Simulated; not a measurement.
# Sb2As2Na4, a composed functional: a self-consistent calculation at fixed positions

Program: an electronic-structure code (development build), plane waves with its own PAW datasets. The cell is a known structure type with other elements put in, at an estimated volume. It was generated, and needn't be a real material.

## Input

Lengths are in Å, energies in eV and positions fractional. Keys for the starting density, mixing and convergence are left out.

```yaml
crystal:
  lattice:
    - [4.716558, 3.843799, 0.0]
    - [4.716558, -3.843799, 0.0]
    - [0.0, 0.0, -5.938014]
  atoms:
    - { symbol: Sb, position: [0.2076, 0.7924, 0.75] }
    - { symbol: Sb, position: [0.7924, 0.2076, 0.25] }
    - { symbol: As, position: [0.5, 0.5, 0.0] }
    - { symbol: As, position: [0.5, 0.5, 0.5] }
    - { symbol: Na, position: [0.6614, 0.9836, 0.75] }
    - { symbol: Na, position: [0.3386, 0.0164, 0.25] }
    - { symbol: Na, position: [0.9836, 0.6614, 0.25] }
    - { symbol: Na, position: [0.0164, 0.3386, 0.75] }
kpoints:
  mp_grid: { grid: [3, 3, 3], shift: [0.5, 0.5, 0.0] }
magnetization:
  spin_polarized: false
scf:
  occupations: { method: fermi_dirac }
  lower_state_search: "off"
hamiltonian:
  pseudopotentials: { kind: paw }
  xc: { exchange: rpw86, correlation: none }
basis:
  ecutwfc: 420
```

## Result

- Free energy: -28548.7344 eV per cell, -3568.5918 eV per atom (its zero depends on the PAW datasets)
- Energy extrapolated to zero smearing: -28548.6319 eV per cell
- Valence electrons: 96
- k-points at the start of the run: 8
- Spin: not polarised

Electrons near each atom are the smooth valence density's integral over a sphere (radii in Å: Sb 1.40, As 1.40, Na 1.40). The spheres may overlap, only waves up to 11 Å⁻¹ are summed, and the values aren't ionic charges.

| Atom | Electrons |
|---|---|
| Sb 1 | 13.17 |
| Sb 2 | 13.17 |
| As 3 | 13.94 |
| As 4 | 13.94 |
| Na 5 | 8.23 |
| Na 6 | 8.23 |
| Na 7 | 8.23 |
| Na 8 | 8.23 |

Long-wave Fourier components of the smooth valence density, as its integral over the cell times exp(-iG·r), in electrons:

| h k l | d, Å | Re | Im |
|---|---|---|---|
| 0 1 0 | 5.959 | -12.4 | 0.00 |
| 1 0 0 | 5.959 | -12.4 | 0.00 |
| 1 1 0 | 4.717 | 29.8 | 0.00 |
| 0 1 1 | 4.206 | -10.5 | 0.00 |
| 0 1 -1 | 4.206 | 10.5 | 0.00 |
| 1 0 1 | 4.206 | 10.5 | 0.00 |
| 1 0 -1 | 4.206 | -10.5 | 0.00 |
| 1 -1 0 | 3.844 | -7.77 | 0.00 |
| 1 -1 1 | 3.227 | -14.7 | 0.00 |
| 1 -1 -1 | 3.227 | 14.7 | 0.00 |
| 0 2 0 | 2.980 | 11.9 | 0.00 |
| 2 0 0 | 2.980 | 11.9 | 0.00 |
| 0 0 2 | 2.969 | -23.8 | 0.00 |
| 1 2 0 | 2.910 | -28.5 | 0.00 |

This state isn't known to be the ground state.
